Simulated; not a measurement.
# O3SrHf, r2SCAN: a self-consistent calculation at fixed positions

Program: an electronic-structure code (development build), plane waves with its own PAW datasets. The cell matches entry 1521392 of the Crystallography Open Database, at 0.967 times its volume per atom.

## Input

Lengths are in Å, energies in eV and positions fractional. Keys for the starting density, mixing and convergence are left out.

```yaml
crystal:
  lattice:
    - [4.06834081, 0.0, 0.0]
    - [0.0, 4.06834081, 0.0]
    - [0.0, 0.0, 4.06834081]
  atoms:
    - { symbol: O, position: [0.5, 0.0, 0.0] }
    - { symbol: O, position: [0.0, 0.5, 0.0] }
    - { symbol: O, position: [0.0, 0.0, 0.5] }
    - { symbol: Sr, position: [0.5, 0.5, 0.5] }
    - { symbol: Hf, position: [0.0, 0.0, 0.0] }
kpoints:
  mp_grid: { grid: [5, 5, 5], shift: [0.5, 0.5, 0.5] }
magnetization:
  spin_polarized: false
scf:
  occupations: { method: fermi_dirac }
  lower_state_search: "off"
hamiltonian:
  pseudopotentials: { kind: paw }
  xc: r2scan
basis:
  ecutwfc: 500
```

## Result

- Free energy: -21004.1479 eV per cell, -4200.8296 eV per atom (its zero depends on the PAW datasets)
- Energy extrapolated to zero smearing: -21004.1479 eV per cell
- Valence electrons: 54
- k-points at the start of the run: 10
- Spin: not polarised

Electrons near each atom are the smooth valence density's integral over a sphere (radii in Å: O 0.95, Sr 1.40, Hf 1.40). The spheres may overlap, only waves up to 11 Å⁻¹ are summed, and the values aren't ionic charges.

| Atom | Electrons |
|---|---|
| O 1 | 5.82 |
| O 2 | 5.82 |
| O 3 | 5.82 |
| Sr 4 | 7.99 |
| Hf 5 | 24.72 |

Long-wave Fourier components of the smooth valence density, as its integral over the cell times exp(-iG·r), in electrons:

| h k l | d, Å | Re | Im |
|---|---|---|---|
| 0 0 1 | 4.068 | 19.4 | 0.00 |
| 0 1 0 | 4.068 | 19.4 | 0.00 |
| 1 0 0 | 4.068 | 19.4 | 0.00 |
| 0 1 1 | 2.877 | 16.8 | 0.00 |
| 0 1 -1 | 2.877 | 16.8 | 0.00 |
| 1 0 1 | 2.877 | 16.8 | 0.00 |
| 1 0 -1 | 2.877 | 16.8 | 0.00 |
| 1 1 0 | 2.877 | 16.8 | 0.00 |
| 1 -1 0 | 2.877 | 16.8 | 0.00 |
| 1 1 1 | 2.349 | -0.05 | 0.00 |
| 1 1 -1 | 2.349 | -0.05 | 0.00 |
| 1 -1 1 | 2.349 | -0.05 | 0.00 |
| 1 -1 -1 | 2.349 | -0.05 | 0.00 |
| 0 0 2 | 2.034 | 24.3 | 0.00 |

This state isn't known to be the ground state.
